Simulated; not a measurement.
# Cu, revPBE: a self-consistent calculation at fixed positions

Program: an electronic-structure code (development build), plane waves with its own PAW datasets. The system is an isolated atom, molecule or cluster in a periodic box.

## Input

Lengths are in Å, energies in eV and positions fractional. Keys for the starting density, mixing and convergence are left out.

```yaml
crystal:
  lattice:
    - [10.807467, 0.0, 0.0]
    - [0.0, 10.498348, 0.0]
    - [0.0, 0.0, 9.571715]
  atoms:
    - { symbol: Cu, position: [0.620885, 0.543119, 0.438025] }
kpoints:
  mp_grid: { grid: [1, 1, 1], shift: [0.0, 0.0, 0.0] }
magnetization:
  spin_polarized: false
scf:
  occupations: { method: fermi_dirac }
  lower_state_search: "off"
hamiltonian:
  pseudopotentials: { kind: paw }
  xc: revpbe
basis:
  ecutwfc: 420
```

## Result

- Free energy: -6625.6512 eV per cell, -6625.6512 eV per atom (its zero depends on the PAW datasets)
- Energy extrapolated to zero smearing: -6625.5696 eV per cell
- Valence electrons: 19
- k-points at the start of the run: 1
- Spin: not polarised

Electrons near each atom are the smooth valence density's integral over a sphere (radii in Å: Cu 1.40). The spheres may overlap, only waves up to 11 Å⁻¹ are summed, and the values aren't ionic charges.

| Atom | Electrons |
|---|---|
| Cu 1 | 17.90 |

Long-wave Fourier components of the smooth valence density, as its integral over the cell times exp(-iG·r), in electrons:

| h k l | d, Å | Re | Im |
|---|---|---|---|
| 1 0 0 | 10.807 | -13.4 | 12.7 |
| 0 1 0 | 10.498 | -17.8 | 4.95 |
| 0 0 1 | 9.572 | -17.0 | -6.98 |
| 1 1 0 | 7.530 | 9.29 | -15.5 |
| 1 -1 0 | 7.530 | 15.9 | -8.47 |
| 1 0 1 | 7.165 | 16.7 | -6.50 |
| 1 0 -1 | 7.165 | 7.35 | -16.4 |
| 0 1 1 | 7.073 | 17.8 | 2.12 |
| 0 1 -1 | 7.073 | 14.2 | -11.0 |
| 1 1 1 | 5.918 | -14.1 | 10.5 |
| 1 1 -1 | 5.918 | -2.64 | 17.3 |
| 1 -1 1 | 5.918 | -17.4 | 1.74 |
| 1 -1 -1 | 5.918 | -11.2 | 13.5 |
| 2 0 0 | 5.404 | 0.89 | -17.3 |

This state isn't known to be the ground state.
